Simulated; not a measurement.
# Mg2Na2As2, r2SCAN: a self-consistent calculation at fixed positions

Program: an electronic-structure code (development build), plane waves with its own PAW datasets. The cell is strained, with displaced atoms. It was generated, and needn't be a real material.

## Input

Lengths are in Å, energies in eV and positions fractional. Keys for the starting density, mixing and convergence are left out.

```yaml
crystal:
  lattice:
    - [4.26965, -0.014035, -0.008391]
    - [-0.014035, 4.269656, 0.003334]
    - [-0.013545, 0.005381, 6.828512]
  atoms:
    - { symbol: Mg, position: [0.990664, 0.003282, 0.992757] }
    - { symbol: Mg, position: [0.508997, 0.502267, 0.002553] }
    - { symbol: Na, position: [0.493885, 0.003148, 0.652645] }
    - { symbol: Na, position: [0.001776, 0.506106, 0.344639] }
    - { symbol: As, position: [0.486536, 0.997411, 0.222577] }
    - { symbol: As, position: [0.99844, 0.494044, 0.77546] }
kpoints:
  mp_grid: { grid: [4, 4, 3], shift: [0.0, 0.0, 0.0] }
magnetization:
  spin_polarized: false
scf:
  occupations: { method: fermi_dirac }
  lower_state_search: "off"
hamiltonian:
  pseudopotentials: { kind: paw }
  xc: r2scan
basis:
  ecutwfc: 500
```

## Result

- Free energy: -16563.6631 eV per cell, -2760.6105 eV per atom (its zero depends on the PAW datasets)
- Energy extrapolated to zero smearing: -16563.6630 eV per cell
- Valence electrons: 68
- k-points at the start of the run: 26
- Spin: not polarised

Electrons near each atom are the smooth valence density's integral over a sphere (radii in Å: Mg 1.40, Na 1.40, As 1.40). The spheres may overlap, only waves up to 11 Å⁻¹ are summed, and the values aren't ionic charges.

| Atom | Electrons |
|---|---|
| Mg 1 | 9.16 |
| Mg 2 | 9.15 |
| Na 3 | 8.28 |
| Na 4 | 8.28 |
| As 5 | 14.28 |
| As 6 | 14.29 |

Long-wave Fourier components of the smooth valence density, as the integral over the cell of the density times exp(-iG·r), in electrons:

| h k l | d, Å | Re | Im |
|---|---|---|---|
| 0 0 1 | 6.829 | 13.4 | 0.21 |
| 0 1 0 | 4.270 | 0.01 | -0.17 |
| 1 0 0 | 4.270 | 0.05 | -0.35 |
| 1 0 -1 | 3.627 | 0.88 | -10.3 |
| 0 1 1 | 3.623 | 0.99 | -10.5 |
| 0 1 -1 | 3.618 | -0.93 | 10.1 |
| 1 0 1 | 3.614 | -0.96 | 12.1 |
| 0 0 2 | 3.414 | -10.9 | 0.10 |
| 1 -1 0 | 3.029 | -19.5 | -0.72 |
| 1 1 0 | 3.009 | -19.4 | -1.53 |
| 1 -1 -1 | 2.773 | 18.5 | 0.27 |
| 1 -1 1 | 2.765 | 17.0 | 0.72 |
| 1 1 -1 | 2.755 | 17.9 | -0.77 |
| 1 1 1 | 2.752 | 17.6 | -0.38 |

This state isn't known to be the ground state.
